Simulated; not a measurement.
# F6K2Ru, PBE: a self-consistent calculation at fixed positions

Program: an electronic-structure code (development build), plane waves with its own PAW datasets. The cell is a known structure type with other elements put in, then strained and with its atoms displaced. It was generated, and needn't be a real material.

## Input

Lengths are in Å, energies in eV and positions fractional. Keys for the starting density, mixing and convergence are left out.

```yaml
crystal:
  lattice:
    - [5.829068, 0.061076, -0.024168]
    - [-2.861641, 5.005255, -0.022362]
    - [-0.019416, -0.031955, 4.476328]
  atoms:
    - { symbol: F, position: [0.141211, 0.820634, 0.267839] }
    - { symbol: F, position: [0.142376, 0.32225, 0.213941] }
    - { symbol: F, position: [0.64043, 0.808099, 0.254118] }
    - { symbol: F, position: [0.846549, 0.163529, 0.788146] }
    - { symbol: F, position: [0.363609, 0.158712, 0.814132] }
    - { symbol: F, position: [0.873011, 0.669044, 0.841315] }
    - { symbol: K, position: [0.360028, 0.667572, 0.689575] }
    - { symbol: K, position: [0.640623, 0.303287, 0.283458] }
    - { symbol: Ru, position: [0.98188, 0.987872, 0.051022] }
kpoints:
  mp_grid: { grid: [4, 4, 4], shift: [0.0, 0.0, 0.5] }
magnetization:
  spin_polarized: false
scf:
  occupations: { method: fermi_dirac }
  lower_state_search: "off"
hamiltonian:
  pseudopotentials: { kind: paw }
  xc: pbe
basis:
  ecutwfc: 420
```

## Result

- Free energy: -13807.3803 eV per cell, -1534.1534 eV per atom (its zero depends on the PAW datasets)
- Energy extrapolated to zero smearing: -13807.2085 eV per cell
- Valence electrons: 76
- k-points at the start of the run: 32
- Spin: not polarised

Electrons near each atom are the smooth valence density's integral over a sphere (radii in Å: F 0.96, K 1.40, Ru 1.40). The spheres may overlap, only waves up to 11 Å⁻¹ are summed, and the values aren't ionic charges.

| Atom | Electrons |
|---|---|
| F 1 | 6.72 |
| F 2 | 6.75 |
| F 3 | 6.70 |
| F 4 | 6.70 |
| F 5 | 6.65 |
| F 6 | 6.73 |
| K 7 | 7.85 |
| K 8 | 7.85 |
| Ru 9 | 15.83 |

Long-wave Fourier components of the smooth valence density, as its integral over the cell times exp(-iG·r), in electrons:

| h k l | d, Å | Re | Im |
|---|---|---|---|
| 1 0 0 | 5.090 | 11.8 | 1.44 |
| 0 1 0 | 5.035 | 13.0 | 1.15 |
| 1 -1 0 | 4.999 | 10.8 | 0.10 |
| 0 0 1 | 4.476 | 15.7 | -5.55 |
| 1 0 -1 | 3.385 | 13.5 | 6.31 |
| 0 1 -1 | 3.368 | 9.39 | 0.41 |
| 1 0 1 | 3.338 | 13.7 | -0.61 |
| 1 -1 -1 | 3.335 | 12.5 | 1.54 |
| 1 -1 1 | 3.334 | 12.9 | -7.27 |
| 0 1 1 | 3.322 | 11.8 | -4.78 |
| 1 1 0 | 2.935 | 8.26 | 2.82 |
| 2 -1 0 | 2.914 | 7.81 | 0.30 |
| 1 -2 0 | 2.883 | 7.90 | -2.75 |
| 2 0 0 | 2.545 | 0.61 | 1.79 |

This state isn't known to be the ground state.
